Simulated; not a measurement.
# SrBi2O6, PBE: a self-consistent calculation at fixed positions

Program: an electronic-structure code (development build), plane waves with its own PAW datasets. The cell matches entry 1544910 of the Crystallography Open Database, at 1.035 times its volume per atom.

## Input

Lengths are in Å, energies in eV and positions fractional. Keys for the starting density, mixing and convergence are left out.

```yaml
crystal:
  lattice:
    - [5.60420588, 0.0, 0.0]
    - [-2.80210294, 4.8533843, 0.0]
    - [0.0, 0.0, 5.401303]
  atoms:
    - { symbol: Sr, position: [0.0, 0.0, 0.0] }
    - { symbol: Bi, position: [0.33333, 0.66667, 0.5] }
    - { symbol: Bi, position: [0.66667, 0.33333, 0.5] }
    - { symbol: O, position: [0.6278, 0.0, 0.2764] }
    - { symbol: O, position: [0.0, 0.6278, 0.2764] }
    - { symbol: O, position: [0.3722, 0.3722, 0.2764] }
    - { symbol: O, position: [0.0, 0.3722, 0.7236] }
    - { symbol: O, position: [0.3722, 0.0, 0.7236] }
    - { symbol: O, position: [0.6278, 0.6278, 0.7236] }
kpoints:
  mp_grid: { grid: [4, 4, 4], shift: [0.0, 0.0, 0.0] }
magnetization:
  spin_polarized: false
scf:
  occupations: { method: fermi_dirac }
hamiltonian:
  pseudopotentials: { kind: paw }
  xc: pbe
basis:
  ecutwfc: 420
```

## Result

- Free energy: -31739.3159 eV per cell, -3526.5907 eV per atom (its zero depends on the PAW datasets)
- Energy extrapolated to zero smearing: -31739.3156 eV per cell
- Valence electrons: 76
- k-points at the start of the run: 13
- Spin: not polarised

Electrons near each atom are the smooth valence density's integral over a sphere (radii in Å: Sr 1.40, Bi 1.40, O 0.95). The spheres may overlap, only waves up to 11 Å⁻¹ are summed, and the values aren't ionic charges.

| Atom | Electrons |
|---|---|
| Sr 1 | 8.01 |
| Bi 2 | 13.04 |
| Bi 3 | 13.04 |
| O 4 | 5.62 |
| O 5 | 5.62 |
| O 6 | 5.62 |
| O 7 | 5.62 |
| O 8 | 5.62 |
| O 9 | 5.62 |

Long-wave Fourier components of the smooth valence density, as its integral over the cell times exp(-iG·r), in electrons:

| h k l | d, Å | Re | Im |
|---|---|---|---|
| 0 0 1 | 5.401 | -21.4 | 0.00 |
| 0 1 0 | 4.853 | -8.34 | 0.00 |
| 1 0 0 | 4.853 | -8.34 | 0.00 |
| 1 -1 0 | 4.853 | -8.34 | 0.00 |
| 0 1 1 | 3.610 | 15.4 | 0.00 |
| 0 1 -1 | 3.610 | 15.4 | 0.00 |
| 1 0 1 | 3.610 | 15.4 | 0.00 |
| 1 0 -1 | 3.610 | 15.4 | 0.00 |
| 1 -1 1 | 3.610 | 15.4 | 0.00 |
| 1 -1 -1 | 3.610 | 15.4 | 0.00 |
| 1 1 0 | 2.802 | 6.51 | 0.00 |
| 1 -2 0 | 2.802 | 6.51 | 0.00 |
| 2 -1 0 | 2.802 | 6.51 | 0.00 |
| 0 0 2 | 2.701 | -5.45 | 0.00 |

This state isn't known to be the ground state.
